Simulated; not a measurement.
# Cl6Rb2Pd, r2SCAN: a self-consistent calculation at fixed positions

Program: an electronic-structure code (development build), plane waves with its own PAW datasets. The cell is a crystal's, with a point defect. It was generated, and needn't be a real material. It carries a charge of -1 e.

## Input

Lengths are in Å, energies in eV and positions fractional. Keys for the starting density, mixing and convergence are left out.

```yaml
crystal:
  lattice:
    - [0.000863, 4.947823, 4.95376]
    - [5.020314, -0.041244, 4.995867]
    - [5.011146, 4.980762, -0.032076]
  atoms:
    - { symbol: Cl, position: [0.999236, 0.998255, 0.005145] }
    - { symbol: Rb, position: [0.247574, 0.242466, 0.252401] }
    - { symbol: Rb, position: [0.757777, 0.741375, 0.753294] }
    - { symbol: Cl, position: [0.768654, 0.239675, 0.235217] }
    - { symbol: Pd, position: [0.241984, 0.756651, 0.233332] }
    - { symbol: Cl, position: [0.248966, 0.759655, 0.756565] }
    - { symbol: Cl, position: [0.754337, 0.244457, 0.759231] }
    - { symbol: Cl, position: [0.232614, 0.236385, 0.759931] }
    - { symbol: Cl, position: [0.759485, 0.760522, 0.234123] }
kpoints:
  mp_grid: { grid: [3, 3, 3], shift: [0.0, 0.0, 0.0] }
magnetization:
  spin_polarized: false
scf:
  occupations: { method: fermi_dirac }
  lower_state_search: "off"
hamiltonian:
  pseudopotentials: { kind: paw }
  xc: r2scan
total_charge: -1
basis:
  ecutwfc: 500
```

## Result

- Free energy: -20043.7313 eV per cell, -2227.0813 eV per atom (its zero depends on the PAW datasets)
- Energy extrapolated to zero smearing: -20043.6365 eV per cell
- Valence electrons: 79
- k-points at the start of the run: 14
- Spin: not polarised

Electrons near each atom are the smooth valence density's integral over a sphere (radii in Å: Cl 1.28, Rb 1.40, Pd 1.40). The spheres may overlap, only waves up to 11 Å⁻¹ are summed, and the values aren't ionic charges.

| Atom | Electrons |
|---|---|
| Cl 1 | 6.26 |
| Rb 2 | 7.46 |
| Rb 3 | 7.46 |
| Cl 4 | 6.19 |
| Pd 5 | 17.15 |
| Cl 6 | 6.18 |
| Cl 7 | 6.26 |
| Cl 8 | 6.18 |
| Cl 9 | 6.18 |

Long-wave Fourier components of the smooth valence density, as the integral over the cell of the density times exp(-iG·r), in electrons:

| h k l | d, Å | Re | Im |
|---|---|---|---|
| 0 1 0 | 5.806 | 8.09 | 9.96 |
| 0 0 1 | 5.792 | 9.41 | -9.92 |
| 1 1 1 | 5.742 | 8.98 | -9.81 |
| 1 0 0 | 5.740 | 8.72 | -9.85 |
| 0 1 1 | 5.015 | 13.3 | 0.29 |
| 1 1 0 | 4.990 | 13.4 | -1.15 |
| 1 0 1 | 4.984 | -6.26 | -1.58 |
| 0 1 -1 | 3.553 | -3.28 | 2.42 |
| 1 2 1 | 3.541 | 14.4 | 1.20 |
| 1 -1 0 | 3.538 | -3.47 | -1.19 |
| 1 0 -1 | 3.534 | 14.5 | 0.23 |
| 1 1 2 | 3.533 | -3.20 | -2.11 |
| 2 1 1 | 3.501 | -3.26 | -3.36 |
| 0 2 1 | 3.028 | 2.39 | 8.19 |

This state isn't known to be the ground state.
